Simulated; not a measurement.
# PtO2, PBE: a self-consistent calculation at fixed positions

Program: an electronic-structure code (development build), plane waves with its own PAW datasets. The system is an isolated atom, molecule or cluster in a periodic box.

## Input

Lengths are in Å, energies in eV and positions fractional. Keys for the starting density, mixing and convergence are left out.

```yaml
crystal:
  lattice:
    - [11.138969, 0.0, 0.0]
    - [0.0, 11.138969, 0.0]
    - [0.0, 0.0, 11.138969]
  atoms:
    - { symbol: Pt, position: [0.5, 0.5, 0.5] }
    - { symbol: O, position: [0.5, 0.5, 0.662320754] }
    - { symbol: O, position: [0.5, 0.5, 0.337679246] }
kpoints:
  mp_grid: { grid: [1, 1, 1], shift: [0.0, 0.0, 0.0] }
magnetization:
  spin_polarized: false
scf:
  occupations: { method: cold, width: 0.0754 }
  lower_state_search: "off"
hamiltonian:
  pseudopotentials: { kind: paw }
  xc: pbe
basis:
  ecutwfc: 420
```

## Result

- Free energy: -13651.4935 eV per cell, -4550.4978 eV per atom (its zero depends on the PAW datasets)
- Energy extrapolated to zero smearing: -13651.4935 eV per cell
- Valence electrons: 30
- k-points at the start of the run: 1
- Spin: not polarised

Electrons near each atom are the smooth valence density's integral over a sphere (radii in Å: Pt 1.40, O 0.95). The spheres may overlap, only waves up to 11 Å⁻¹ are summed, and the values aren't ionic charges.

| Atom | Electrons |
|---|---|
| Pt 1 | 17.29 |
| O 2 | 5.44 |
| O 3 | 5.44 |

Long-wave Fourier components of the smooth valence density, as its integral over the cell times exp(-iG·r), in electrons:

| h k l | d, Å | Re | Im |
|---|---|---|---|
| 0 0 1 | 11.139 | -23.2 | 0.00 |
| 0 1 0 | 11.139 | -28.9 | 0.00 |
| 1 0 0 | 11.139 | -28.9 | 0.00 |
| 0 1 1 | 7.876 | 22.4 | 0.00 |
| 0 1 -1 | 7.876 | 22.4 | 0.00 |
| 1 0 1 | 7.876 | 22.4 | 0.00 |
| 1 0 -1 | 7.876 | 22.4 | 0.00 |
| 1 1 0 | 7.876 | 27.9 | 0.00 |
| 1 -1 0 | 7.876 | 27.9 | 0.00 |
| 1 1 1 | 6.431 | -21.6 | 0.00 |
| 1 1 -1 | 6.431 | -21.6 | 0.00 |
| 1 -1 1 | 6.431 | -21.6 | 0.00 |
| 1 -1 -1 | 6.431 | -21.6 | 0.00 |
| 0 0 2 | 5.569 | 10.1 | 0.00 |

This state isn't known to be the ground state.
